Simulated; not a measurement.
# NiGa, PBE: a self-consistent calculation at fixed positions

Program: an electronic-structure code (development build), plane waves with its own PAW datasets. The cell is a known structure type with other elements put in, then strained and with its atoms displaced. It was generated, and needn't be a real material.

## Input

Lengths are in Å, energies in eV and positions fractional. Keys for the starting density, mixing and convergence are left out.

```yaml
crystal:
  lattice:
    - [2.935011, -0.04391, -0.003834]
    - [-0.04391, 3.085169, 0.044485]
    - [-0.003834, 0.044485, 3.041158]
  atoms:
    - { symbol: Ni, position: [0.470928, 0.574521, 0.579495] }
    - { symbol: Ga, position: [0.926325, 0.054027, 0.022267] }
kpoints:
  mp_grid: { grid: [6, 6, 6], shift: [0.5, 0.5, 0.0] }
magnetization:
  spin_polarized: true
  magnetic_field: -2.9
scf:
  occupations: { method: fermi_dirac }
hamiltonian:
  pseudopotentials: { kind: paw }
  xc: pbe
basis:
  ecutwfc: 420
```

## Result

- Free energy: -9623.2757 eV per cell, -4811.6378 eV per atom (its zero depends on the PAW datasets)
- Energy extrapolated to zero smearing: -9623.2565 eV per cell
- Valence electrons: 31
- k-points at the start of the run: 108
- Spin: collinear, with every site's spin moment under 0.01 μB

Electrons near each atom are the smooth valence density's integral over a sphere (radii in Å: Ni 1.38, Ga 1.40). The spheres may overlap, only waves up to 11 Å⁻¹ are summed, and the values aren't ionic charges.

| Atom | Electrons |
|---|---|
| Ni 1 | 17.66 |
| Ga 2 | 12.16 |

Long-wave Fourier components of the smooth valence density, as its integral over the cell times exp(-iG·r), in electrons:

| h k l | d, Å | Re | Im |
|---|---|---|---|
| 0 1 0 | 3.083 | -3.65 | 3.18 |
| 0 0 1 | 3.040 | -2.99 | 5.34 |
| 1 0 0 | 2.934 | -5.26 | 1.58 |
| 0 1 1 | 2.197 | 13.0 | -12.7 |
| 1 -1 0 | 2.157 | 13.9 | 12.0 |
| 0 1 -1 | 2.134 | 18.1 | -1.09 |
| 1 0 -1 | 2.113 | 14.4 | 11.0 |
| 1 0 1 | 2.109 | 17.2 | -1.12 |
| 1 1 0 | 2.095 | 17.5 | -2.18 |
| 1 -1 -1 | 1.778 | -0.15 | -3.53 |
| 1 -1 1 | 1.742 | -4.28 | 2.41 |
| 1 1 1 | 1.740 | -0.36 | 6.44 |
| 1 1 -1 | 1.711 | -3.01 | -0.34 |
| 0 2 0 | 1.542 | 9.13 | -10.0 |

This state isn't known to be the ground state.
